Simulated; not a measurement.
# ClLuO4Bi2, r2SCAN0: a self-consistent calculation at fixed positions

Program: an electronic-structure code (development build), plane waves with its own PAW datasets. The cell is strained, with displaced atoms. It was generated, and needn't be a real material.

## Input

Lengths are in Å, energies in eV and positions fractional. Keys for the starting density, mixing and convergence are left out.

```yaml
crystal:
  lattice:
    - [3.756089, -0.006515, 0.062305]
    - [-0.006515, 3.70418, 0.037895]
    - [0.144322, 0.08778, 8.69297]
  atoms:
    - { symbol: Cl, position: [0.002226, 0.02622, 0.508493] }
    - { symbol: Lu, position: [0.994021, 0.013882, 0.003557] }
    - { symbol: O, position: [0.525378, 0.005057, 0.846781] }
    - { symbol: O, position: [0.993599, 0.510665, 0.83366] }
    - { symbol: O, position: [0.50877, 0.008787, 0.153373] }
    - { symbol: O, position: [0.004322, 0.508204, 0.155734] }
    - { symbol: Bi, position: [0.512466, 0.519238, 0.722758] }
    - { symbol: Bi, position: [0.483218, 0.500275, 0.28125] }
kpoints:
  mp_grid: { grid: [3, 3, 1], shift: [0, 0, 0] }
magnetization:
  spin_polarized: false
scf:
  occupations: { method: fermi_dirac }
hamiltonian:
  pseudopotentials: { kind: paw }
  xc: r2scan0
total_charge: 2
basis:
  ecutwfc: 500
```

## Result

The hybrid ran on the mesh above. Its free energy and density were then corrected to a 5×5×2 mesh, by adding the change that an r2SCAN run showed between the two meshes.

- Free energy: -42938.4057 eV per cell, -5367.3007 eV per atom (its zero depends on the PAW datasets)
- Valence electrons: 84
- k-points at the start of the run: 5
- Spin: not polarised

Electrons near each atom are the smooth valence density's integral over a sphere (radii in Å: Cl 1.28, Lu 1.40, O 0.95, Bi 1.40). The spheres may overlap, only waves up to 11 Å⁻¹ are summed, and the values aren't ionic charges.

| Atom | Electrons |
|---|---|
| Cl 1 | 6.01 |
| Lu 2 | 22.88 |
| O 3 | 5.71 |
| O 4 | 5.72 |
| O 5 | 5.72 |
| O 6 | 5.72 |
| Bi 7 | 12.67 |
| Bi 8 | 12.59 |

Long-wave Fourier components of the smooth valence density, as its integral over the cell times exp(-iG·r), in electrons:

| h k l | d, Å | Re | Im |
|---|---|---|---|
| 0 0 1 | 8.688 | 25.0 | 0.09 |
| 0 0 2 | 4.344 | -2.59 | -1.27 |
| 1 0 0 | 3.755 | 5.03 | 1.54 |
| 0 1 0 | 3.704 | 4.85 | -1.10 |
| 1 0 1 | 3.489 | 15.1 | 1.42 |
| 0 1 1 | 3.432 | 16.9 | -1.38 |
| 1 0 -1 | 3.405 | 19.5 | 1.45 |
| 0 1 -1 | 3.382 | 19.1 | -0.72 |
| 0 0 3 | 2.896 | 4.20 | -1.79 |
| 1 0 2 | 2.889 | 33.0 | -1.28 |
| 0 1 2 | 2.847 | 34.2 | -4.08 |
| 1 0 -2 | 2.795 | 32.3 | 1.98 |
| 0 1 -2 | 2.790 | 33.6 | -1.72 |
| 1 -1 0 | 2.642 | 15.6 | 3.41 |

This state isn't known to be the ground state.
